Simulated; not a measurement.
# NSi3In, HSE06 with spin-orbit coupling: a self-consistent calculation at fixed positions

Program: an electronic-structure code (development build), plane waves with its own PAW datasets. The cell is a known structure type with other elements put in, at an estimated volume. It was generated, and needn't be a real material.

## Input

Lengths are in Å, energies in eV and positions fractional. Keys for the starting density, mixing and convergence are left out.

```yaml
crystal:
  lattice:
    - [4.292482, 0.0, 0.0]
    - [0.0, 4.292482, 0.0]
    - [0.0, 0.0, 4.292482]
  atoms:
    - { symbol: "N", position: [0.5, 0.5, 0.5] }
    - { symbol: Si, position: [0.5, 0.5, 0.0] }
    - { symbol: Si, position: [0.0, 0.5, 0.5] }
    - { symbol: Si, position: [0.5, 0.0, 0.5] }
    - { symbol: In, position: [0.0, 0.0, 0.0] }
kpoints:
  mp_grid: { grid: [3, 3, 3], shift: [0, 0, 0] }
magnetization:
  noncollinear: true
  spin_orbit: true
scf:
  occupations: { method: fermi_dirac }
hamiltonian:
  pseudopotentials: { kind: paw_fr }
  xc: hse06
basis:
  ecutwfc: 420
```

## Result

The hybrid ran on the mesh above. Its free energy and density were then corrected to a 4×4×4 mesh, by adding the change that a PBE run showed between the two meshes.

- Free energy: -7888.0301 eV per cell, -1577.6060 eV per atom (its zero depends on the PAW datasets)
- Valence electrons: 30
- k-points at the start of the run: 4
- Spin: spinor wavefunctions, with every site's spin moment under 0.01 μB

Electrons near each atom are the smooth valence density's integral over a sphere (radii in Å: N 1.02, Si 1.40, In 1.40). The spheres may overlap, only waves up to 11 Å⁻¹ are summed, and the values aren't ionic charges.

| Atom | Electrons |
|---|---|
| N 1 | 4.95 |
| Si 2 | 3.14 |
| Si 3 | 3.14 |
| Si 4 | 3.14 |
| In 5 | 11.43 |

Long-wave Fourier components of the smooth valence density, as its integral over the cell times exp(-iG·r), in electrons:

| h k l | d, Å | Re | Im |
|---|---|---|---|
| 0 0 1 | 4.293 | 3.44 | 0.00 |
| 0 1 0 | 4.293 | 3.44 | 0.00 |
| 1 0 0 | 4.293 | 3.44 | 0.00 |
| 0 1 1 | 3.035 | 10.0 | 0.00 |
| 0 1 -1 | 3.035 | 10.0 | 0.00 |
| 1 0 1 | 3.035 | 10.0 | 0.00 |
| 1 0 -1 | 3.035 | 10.0 | 0.00 |
| 1 1 0 | 3.035 | 10.0 | 0.00 |
| 1 -1 0 | 3.035 | 10.0 | 0.00 |
| 1 1 1 | 2.478 | 4.67 | 0.00 |
| 1 1 -1 | 2.478 | 4.67 | 0.00 |
| 1 -1 1 | 2.478 | 4.67 | 0.00 |
| 1 -1 -1 | 2.478 | 4.67 | 0.00 |
| 0 0 2 | 2.146 | 7.97 | 0.00 |

This state isn't known to be the ground state.
